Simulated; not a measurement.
# S2YbNb, r2SCAN: a self-consistent calculation at fixed positions

Program: an electronic-structure code (development build), plane waves with its own PAW datasets. The cell is a known structure type with other elements put in, at an estimated volume. It was generated, and needn't be a real material.

## Input

Lengths are in Å, energies in eV and positions fractional. Keys for the starting density, mixing and convergence are left out.

```yaml
crystal:
  lattice:
    - [3.596712, 0.0, 0.0]
    - [-1.798356, 3.114848, 0.0]
    - [0.0, 0.0, 6.53107]
  atoms:
    - { symbol: S, position: [0.3333, 0.6667, 0.235] }
    - { symbol: S, position: [0.6667, 0.3333, 0.765] }
    - { symbol: Yb, position: [0.0, 0.0, 0.5] }
    - { symbol: Nb, position: [0.0, 0.0, 0.0] }
kpoints:
  mp_grid: { grid: [6, 6, 3], shift: [0.0, 0.0, 0.0] }
magnetization:
  spin_polarized: false
scf:
  occupations: { method: fermi_dirac }
  lower_state_search: standard
hamiltonian:
  pseudopotentials: { kind: paw }
  xc: r2scan
basis:
  ecutwfc: 500
```

## Result

- Free energy: -20187.0937 eV per cell, -5046.7734 eV per atom (its zero depends on the PAW datasets)
- Energy extrapolated to zero smearing: -20187.0335 eV per cell
- Valence electrons: 49
- k-points at the start of the run: 34
- Spin: not polarised

Electrons near each atom are the smooth valence density's integral over a sphere (radii in Å: S 1.32, Yb 1.40, Nb 1.40). The spheres may overlap, only waves up to 11 Å⁻¹ are summed, and the values aren't ionic charges.

| Atom | Electrons |
|---|---|
| S 1 | 5.62 |
| S 2 | 5.62 |
| Yb 3 | 22.27 |
| Nb 4 | 11.32 |

Long-wave Fourier components of the smooth valence density, as its integral over the cell times exp(-iG·r), in electrons:

| h k l | d, Å | Re | Im |
|---|---|---|---|
| 0 0 1 | 6.531 | -9.69 | 0.00 |
| 0 0 2 | 3.265 | 18.6 | 0.00 |
| 0 1 0 | 3.115 | 21.1 | 0.00 |
| 1 0 0 | 3.115 | 21.1 | 0.00 |
| 1 -1 0 | 3.115 | 21.1 | 0.00 |
| 0 1 1 | 2.812 | -5.72 | 0.00 |
| 0 1 -1 | 2.812 | -13.9 | 0.00 |
| 1 0 1 | 2.812 | -13.9 | 0.00 |
| 1 0 -1 | 2.812 | -5.72 | 0.00 |
| 1 -1 1 | 2.812 | -5.73 | 0.00 |
| 1 -1 -1 | 2.812 | -13.9 | 0.00 |
| 0 1 2 | 2.254 | 19.5 | 0.00 |
| 0 1 -2 | 2.254 | 18.9 | 0.00 |
| 1 0 2 | 2.254 | 18.9 | 0.00 |

This state isn't known to be the ground state.
